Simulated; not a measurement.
# Pb3Pu, r2SCAN: a self-consistent calculation at fixed positions

Program: an electronic-structure code (development build), plane waves with its own PAW datasets. The cell matches entry 1537741 of the Crystallography Open Database, at 1.021 times its volume per atom.

## Input

Lengths are in Å, energies in eV and positions fractional. Keys for the starting density, mixing and convergence are left out.

```yaml
crystal:
  lattice:
    - [4.841878, 0.0, 0.0]
    - [0.0, 4.841878, 0.0]
    - [0.0, 0.0, 4.841878]
  atoms:
    - { symbol: Pb, position: [0.0, 0.5, 0.5] }
    - { symbol: Pb, position: [0.5, 0.0, 0.5] }
    - { symbol: Pb, position: [0.5, 0.5, 0.0] }
    - { symbol: Pu, position: [0.0, 0.0, 0.0] }
kpoints:
  mp_grid: { grid: [4, 4, 4], shift: [0.5, 0.5, 0.5] }
magnetization:
  spin_polarized: false
scf:
  occupations: { method: gaussian, width: 0.0987 }
  lower_state_search: standard
hamiltonian:
  pseudopotentials: { kind: paw }
  xc: r2scan
basis:
  ecutwfc: 500
```

## Result

- Free energy: -50839.2441 eV per cell, -12709.8110 eV per atom (its zero depends on the PAW datasets)
- Energy extrapolated to zero smearing: -50839.2337 eV per cell
- Valence electrons: 58
- k-points at the start of the run: 32 (the crystal's symmetry wasn't imposed)
- Spin: not polarised

Electrons near each atom are the smooth valence density's integral over a sphere (radii in Å: Pb 1.40, Pu 1.40). The spheres may overlap, only waves up to 11 Å⁻¹ are summed, and the values aren't ionic charges.

| Atom | Electrons |
|---|---|
| Pb 1 | 12.09 |
| Pb 2 | 12.09 |
| Pb 3 | 12.09 |
| Pu 4 | 13.19 |

Long-wave Fourier components of the smooth valence density, as the integral over the cell of the density times exp(-iG·r), in electrons:

| h k l | d, Å | Re | Im |
|---|---|---|---|
| 0 0 1 | 4.842 | 0.79 | 0.00 |
| 0 1 0 | 4.842 | 0.79 | 0.00 |
| 1 0 0 | 4.842 | 0.79 | 0.00 |
| 0 1 1 | 3.424 | 0.06 | 0.00 |
| 0 1 -1 | 3.424 | 0.06 | 0.00 |
| 1 0 1 | 3.424 | 0.06 | 0.00 |
| 1 0 -1 | 3.424 | 0.06 | 0.00 |
| 1 1 0 | 3.424 | 0.06 | 0.00 |
| 1 -1 0 | 3.424 | 0.06 | 0.00 |
| 1 1 1 | 2.796 | 27.5 | 0.00 |
| 1 1 -1 | 2.796 | 27.5 | 0.00 |
| 1 -1 1 | 2.796 | 27.5 | 0.00 |
| 1 -1 -1 | 2.796 | 27.5 | 0.00 |
| 0 0 2 | 2.421 | 22.6 | 0.00 |

This state isn't known to be the ground state.
